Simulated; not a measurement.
# Rb2OsCl6, BLYP: a self-consistent calculation at fixed positions

Program: an electronic-structure code (development build), plane waves with its own PAW datasets. The cell is a known structure type with other elements put in, at an estimated volume. It was generated, and needn't be a real material.

## Input

Lengths are in Å, energies in eV and positions fractional. Keys for the starting density, mixing and convergence are left out.

```yaml
crystal:
  lattice:
    - [0.0, 4.949161, 4.949161]
    - [4.949161, 0.0, 4.949161]
    - [4.949161, 4.949161, 0.0]
  atoms:
    - { symbol: Rb, position: [0.25, 0.25, 0.25] }
    - { symbol: Rb, position: [0.75, 0.75, 0.75] }
    - { symbol: Os, position: [0.0, 0.0, 0.0] }
    - { symbol: Cl, position: [0.757, 0.243, 0.243] }
    - { symbol: Cl, position: [0.243, 0.757, 0.243] }
    - { symbol: Cl, position: [0.243, 0.757, 0.757] }
    - { symbol: Cl, position: [0.757, 0.243, 0.757] }
    - { symbol: Cl, position: [0.243, 0.243, 0.757] }
    - { symbol: Cl, position: [0.757, 0.757, 0.243] }
kpoints:
  mp_grid: { grid: [3, 3, 3], shift: [0.0, 0.0, 0.0] }
magnetization:
  spin_polarized: false
scf:
  occupations: { method: fermi_dirac }
  lower_state_search: "off"
hamiltonian:
  pseudopotentials: { kind: paw }
  xc: blyp
basis:
  ecutwfc: 420
```

## Result

- Free energy: -24487.0760 eV per cell, -2720.7862 eV per atom (its zero depends on the PAW datasets)
- Energy extrapolated to zero smearing: -24486.9270 eV per cell
- Valence electrons: 76
- k-points at the start of the run: 4
- Spin: not polarised

Electrons near each atom are the smooth valence density's integral over a sphere (radii in Å: Rb 1.40, Os 1.40, Cl 1.28). The spheres may overlap, only waves up to 11 Å⁻¹ are summed, and the values aren't ionic charges.

| Atom | Electrons |
|---|---|
| Rb 1 | 7.44 |
| Rb 2 | 7.44 |
| Os 3 | 14.64 |
| Cl 4 | 6.22 |
| Cl 5 | 6.22 |
| Cl 6 | 6.22 |
| Cl 7 | 6.22 |
| Cl 8 | 6.22 |
| Cl 9 | 6.22 |

Long-wave Fourier components of the smooth valence density, as its integral over the cell times exp(-iG·r), in electrons:

| h k l | d, Å | Re | Im |
|---|---|---|---|
| 0 0 1 | 5.715 | 14.8 | 0.00 |
| 0 1 0 | 5.715 | 14.8 | 0.00 |
| 1 0 0 | 5.715 | 14.8 | 0.00 |
| 1 1 1 | 5.715 | 14.8 | 0.00 |
| 0 1 1 | 4.949 | 10.6 | 0.00 |
| 1 0 1 | 4.949 | 10.6 | 0.00 |
| 1 1 0 | 4.949 | 10.6 | 0.00 |
| 1 2 1 | 3.500 | 11.6 | 0.00 |
| 2 1 1 | 3.500 | 11.6 | 0.00 |
| 0 1 -1 | 3.500 | 11.6 | 0.00 |
| 1 0 -1 | 3.500 | 11.6 | 0.00 |
| 1 1 2 | 3.500 | 11.6 | 0.00 |
| 1 -1 0 | 3.500 | 11.6 | 0.00 |
| 0 1 2 | 2.985 | 8.62 | 0.00 |

This state isn't known to be the ground state.
